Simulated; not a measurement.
# Au3In2, PBE: a self-consistent calculation at fixed positions

Program: an electronic-structure code (development build), plane waves with its own PAW datasets. The cell is a known structure type with other elements put in, then strained and with its atoms displaced. It was generated, and needn't be a real material.

## Input

Lengths are in Å, energies in eV and positions fractional. Keys for the starting density, mixing and convergence are left out.

```yaml
crystal:
  lattice:
    - [-2.086276, 3.397522, 4.263008]
    - [4.086612, -0.021664, -0.024148]
    - [2.050359, 3.377666, -4.264454]
  atoms:
    - { symbol: Au, position: [0.035305, 0.082818, 0.030655] }
    - { symbol: Au, position: [0.725355, 0.494633, 0.678988] }
    - { symbol: Au, position: [0.352817, 0.575427, 0.238855] }
    - { symbol: In, position: [0.682071, 0.242649, 0.251394] }
    - { symbol: In, position: [0.287914, 0.752182, 0.728168] }
kpoints:
  mp_grid: { grid: [4, 5, 4], shift: [0.0, 0.5, 0.0] }
magnetization:
  spin_polarized: false
scf:
  occupations: { method: fermi_dirac }
  lower_state_search: "off"
hamiltonian:
  pseudopotentials: { kind: paw }
  xc: pbe
basis:
  ecutwfc: 420
```

## Result

- Free energy: -50643.6349 eV per cell, -10128.7270 eV per atom (its zero depends on the PAW datasets)
- Energy extrapolated to zero smearing: -50643.6077 eV per cell
- Valence electrons: 83
- k-points at the start of the run: 42
- Spin: not polarised

Electrons near each atom are the smooth valence density's integral over a sphere (radii in Å: Au 1.40, In 1.40). The spheres may overlap, only waves up to 11 Å⁻¹ are summed, and the values aren't ionic charges.

| Atom | Electrons |
|---|---|
| Au 1 | 17.82 |
| Au 2 | 17.77 |
| Au 3 | 17.97 |
| In 4 | 11.38 |
| In 5 | 11.33 |

Long-wave Fourier components of the smooth valence density, as its integral over the cell times exp(-iG·r), in electrons:

| h k l | d, Å | Re | Im |
|---|---|---|---|
| 0 0 1 | 5.300 | 8.44 | -4.71 |
| 1 0 0 | 5.297 | -3.34 | -1.11 |
| 1 0 -1 | 4.251 | 22.5 | -14.9 |
| 1 -1 -1 | 3.700 | -7.70 | 14.3 |
| 0 1 0 | 3.666 | -13.3 | -1.02 |
| 1 -1 0 | 3.516 | 0.30 | 2.54 |
| 0 1 1 | 3.483 | 4.37 | -9.55 |
| 1 0 1 | 3.388 | 6.15 | -2.94 |
| 2 -1 -1 | 2.723 | 27.1 | 0.14 |
| 1 -1 -2 | 2.708 | 24.6 | 3.59 |
| 0 1 -1 | 2.696 | 22.2 | -3.40 |
| 1 1 0 | 2.681 | 31.7 | -11.5 |
| 0 0 2 | 2.650 | -20.2 | -15.1 |
| 2 0 0 | 2.649 | -13.6 | 0.35 |

This state isn't known to be the ground state.
